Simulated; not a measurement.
# Si8Na8, a composed functional: a self-consistent calculation at fixed positions

Program: an electronic-structure code (development build), plane waves with its own PAW datasets. The cell is strained, with displaced atoms. It was generated, and needn't be a real material.

## Input

Lengths are in Å, energies in eV and positions fractional. Keys for the starting density, mixing and convergence are left out.

```yaml
crystal:
  lattice:
    - [0.209797, 6.559658, 0.051591]
    - [5.992443, -3.085046, -0.113985]
    - [-0.452779, 3.180675, -9.657518]
  atoms:
    - { symbol: Si, position: [0.351277, 0.933235, 0.807629] }
    - { symbol: Si, position: [0.22993, 0.565961, 0.688803] }
    - { symbol: Si, position: [0.647937, 0.069343, 0.190877] }
    - { symbol: Si, position: [0.771183, 0.428254, 0.310914] }
    - { symbol: Si, position: [0.135711, 0.835062, 0.646548] }
    - { symbol: Si, position: [0.946945, 0.664481, 0.856385] }
    - { symbol: Si, position: [0.862966, 0.158483, 0.358554] }
    - { symbol: Si, position: [0.058886, 0.331055, 0.146686] }
    - { symbol: Na, position: [0.68659, 0.347839, 0.642644] }
    - { symbol: Na, position: [0.983333, 0.1607, 0.862837] }
    - { symbol: Na, position: [0.308303, 0.648343, 0.362593] }
    - { symbol: Na, position: [0.010812, 0.858731, 0.144804] }
    - { symbol: Na, position: [0.457377, 0.687318, 0.954656] }
    - { symbol: Na, position: [0.723134, 0.798024, 0.549056] }
    - { symbol: Na, position: [0.534835, 0.319116, 0.045806] }
    - { symbol: Na, position: [0.275477, 0.196648, 0.45652] }
kpoints:
  mp_grid: { grid: [3, 3, 2], shift: [0.5, 0.0, 0.0] }
magnetization:
  spin_polarized: false
scf:
  occupations: { method: fermi_dirac }
  lower_state_search: "off"
hamiltonian:
  pseudopotentials: { kind: paw }
  xc: { exchange: { rpw86: 0.38, rpbe: 0.62 }, correlation: lyp }
basis:
  ecutwfc: 420
```

## Result

- Free energy: -17084.9915 eV per cell, -1067.8120 eV per atom (its zero depends on the PAW datasets)
- Energy extrapolated to zero smearing: -17084.9908 eV per cell
- Valence electrons: 104
- k-points at the start of the run: 10
- Spin: not polarised

Electrons near each atom are the smooth valence density's integral over a sphere (radii in Å: Si 1.40, Na 1.40). The spheres may overlap, only waves up to 11 Å⁻¹ are summed, and the values aren't ionic charges.

| Atom | Electrons |
|---|---|
| Si 1 | 3.40 |
| Si 2 | 3.47 |
| Si 3 | 3.38 |
| Si 4 | 3.47 |
| Si 5 | 3.58 |
| Si 6 | 3.45 |
| Si 7 | 3.52 |
| Si 8 | 3.44 |
| Na 9 | 8.23 |
| Na 10 | 8.24 |
| Na 11 | 8.22 |
| Na 12 | 8.26 |
| Na 13 | 8.27 |
| Na 14 | 8.27 |
| Na 15 | 8.27 |
| Na 16 | 8.27 |

Long-wave Fourier components of the smooth valence density, as the integral over the cell of the density times exp(-iG·r), in electrons:

| h k l | d, Å | Re | Im |
|---|---|---|---|
| 0 0 1 | 9.689 | -0.22 | 0.22 |
| 0 1 0 | 6.083 | -1.31 | -0.58 |
| 1 0 0 | 5.723 | -1.55 | -0.29 |
| 1 0 1 | 5.609 | -3.38 | -0.40 |
| 1 -1 1 | 5.405 | -0.63 | -0.36 |
| 1 -1 0 | 5.391 | 5.88 | 0.63 |
| 0 1 -1 | 5.253 | 1.44 | 0.20 |
| 0 1 1 | 5.057 | 0.92 | -1.23 |
| 0 0 2 | 4.845 | 10.1 | -0.24 |
| 1 0 -1 | 4.447 | 6.71 | 0.58 |
| 1 0 2 | 4.290 | 0.63 | -0.27 |
| 1 -1 2 | 4.250 | -6.90 | -1.14 |
| 1 -1 -1 | 4.230 | 0.49 | 1.66 |
| 0 1 -2 | 3.870 | -1.63 | 0.51 |

This state isn't known to be the ground state.
